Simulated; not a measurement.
# S4GeIn, r2SCAN: a self-consistent calculation at fixed positions

Program: an electronic-structure code (development build), plane waves with its own PAW datasets. The cell is a known structure type with other elements put in, at an estimated volume. It was generated, and needn't be a real material.

## Input

Lengths are in Å, energies in eV and positions fractional. Keys for the starting density, mixing and convergence are left out.

```yaml
crystal:
  lattice:
    - [0.0, 5.572761, 0.0]
    - [5.572761, 0.0, 0.0]
    - [2.78638, 2.78638, -4.488535]
  atoms:
    - { symbol: S, position: [0.3691, 0.4359, 0.7396] }
    - { symbol: S, position: [0.5641, 0.1087, 0.2604] }
    - { symbol: S, position: [0.8913, 0.8245, 0.7396] }
    - { symbol: S, position: [0.1755, 0.6309, 0.2604] }
    - { symbol: Ge, position: [0.0, 0.0, 0.0] }
    - { symbol: In, position: [0.25, 0.75, 0.5] }
kpoints:
  mp_grid: { grid: [4, 4, 4], shift: [0.0, 0.0, 0.0] }
magnetization:
  spin_polarized: false
scf:
  occupations: { method: tetrahedron }
  lower_state_search: "off"
hamiltonian:
  pseudopotentials: { kind: paw }
  xc: r2scan
basis:
  ecutwfc: 500
```

## Result

- Free energy: -13531.6183 eV per cell, -2255.2697 eV per atom (its zero depends on the PAW datasets)
- Valence electrons: 51
- k-points at the start of the run: 14
- Spin: not polarised

Electrons near each atom are the smooth valence density's integral over a sphere (radii in Å: S 1.32, Ge 1.40, In 1.40). The spheres may overlap, only waves up to 11 Å⁻¹ are summed, and the values aren't ionic charges.

| Atom | Electrons |
|---|---|
| S 1 | 5.56 |
| S 2 | 5.56 |
| S 3 | 5.56 |
| S 4 | 5.56 |
| Ge 5 | 12.68 |
| In 6 | 13.26 |

Long-wave Fourier components of the smooth valence density, as its integral over the cell times exp(-iG·r), in electrons:

| h k l | d, Å | Re | Im |
|---|---|---|---|
| 0 1 1 | 4.735 | 9.91 | -12.6 |
| 1 0 1 | 4.735 | 9.91 | 12.6 |
| 0 1 0 | 4.735 | 9.91 | 12.6 |
| 1 0 0 | 4.735 | 9.91 | -12.6 |
| 0 0 1 | 4.489 | 0.49 | 0.00 |
| 1 1 1 | 3.941 | 1.19 | 0.00 |
| 1 -1 0 | 3.941 | 1.19 | 0.00 |
| 1 -1 1 | 2.961 | 17.0 | 9.63 |
| 1 -1 -1 | 2.961 | 17.0 | -9.63 |
| 1 1 0 | 2.961 | 17.0 | 9.63 |
| 1 1 2 | 2.961 | 17.0 | -9.63 |
| 0 2 1 | 2.786 | 8.24 | 0.00 |
| 2 0 1 | 2.786 | 8.24 | 0.00 |
| 0 1 2 | 2.636 | 9.61 | 5.50 |

This state isn't known to be the ground state.
